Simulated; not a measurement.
# BTbRh3, r2SCAN: a self-consistent calculation at fixed positions

Program: an electronic-structure code (development build), plane waves with its own PAW datasets. The cell is a known structure type with other elements put in, at an estimated volume. It was generated, and needn't be a real material.

## Input

Lengths are in Å, energies in eV and positions fractional. Keys for the starting density, mixing and convergence are left out.

```yaml
crystal:
  lattice:
    - [4.161041, 0.0, 0.0]
    - [0.0, 4.161041, 0.0]
    - [0.0, 0.0, 4.161041]
  atoms:
    - { symbol: B, position: [0.5, 0.5, 0.5] }
    - { symbol: Tb, position: [0.0, 0.0, 0.0] }
    - { symbol: Rh, position: [0.0, 0.5, 0.5] }
    - { symbol: Rh, position: [0.5, 0.0, 0.5] }
    - { symbol: Rh, position: [0.5, 0.5, 0.0] }
kpoints:
  mp_grid: { grid: [4, 4, 4], shift: [0.0, 0.0, 0.0] }
magnetization:
  spin_polarized: false
scf:
  occupations: { method: fermi_dirac, width: 0.032 }
  lower_state_search: standard
hamiltonian:
  pseudopotentials: { kind: paw }
  xc: r2scan
basis:
  ecutwfc: 500
```

## Result

- Free energy: -29357.5269 eV per cell, -5871.5054 eV per atom (its zero depends on the PAW datasets)
- Energy extrapolated to zero smearing: -29357.5233 eV per cell
- Valence electrons: 73
- k-points at the start of the run: 36 (the crystal's symmetry wasn't imposed)
- Spin: not polarised

Electrons near each atom are the smooth valence density's integral over a sphere (radii in Å: B 1.15, Tb 1.40, Rh 1.40). The spheres may overlap, only waves up to 11 Å⁻¹ are summed, and the values aren't ionic charges.

| Atom | Electrons |
|---|---|
| B 1 | 3.49 |
| Tb 2 | 16.92 |
| Rh 3 | 16.54 |
| Rh 4 | 16.54 |
| Rh 5 | 16.54 |

Long-wave Fourier components of the smooth valence density, as its integral over the cell times exp(-iG·r), in electrons:

| h k l | d, Å | Re | Im |
|---|---|---|---|
| 0 0 1 | 4.161 | -0.99 | 0.00 |
| 0 1 0 | 4.161 | -0.99 | 0.00 |
| 1 0 0 | 4.161 | -0.99 | 0.00 |
| 0 1 1 | 2.942 | 2.11 | 0.00 |
| 0 1 -1 | 2.942 | 2.11 | 0.00 |
| 1 0 1 | 2.942 | 2.11 | 0.00 |
| 1 0 -1 | 2.942 | 2.11 | 0.00 |
| 1 1 0 | 2.942 | 2.11 | 0.00 |
| 1 -1 0 | 2.942 | 2.11 | 0.00 |
| 1 1 1 | 2.402 | 34.2 | 0.00 |
| 1 1 -1 | 2.402 | 34.2 | 0.00 |
| 1 -1 1 | 2.402 | 34.2 | 0.00 |
| 1 -1 -1 | 2.402 | 34.2 | 0.00 |
| 0 0 2 | 2.080 | 29.8 | 0.00 |

This state isn't known to be the ground state.
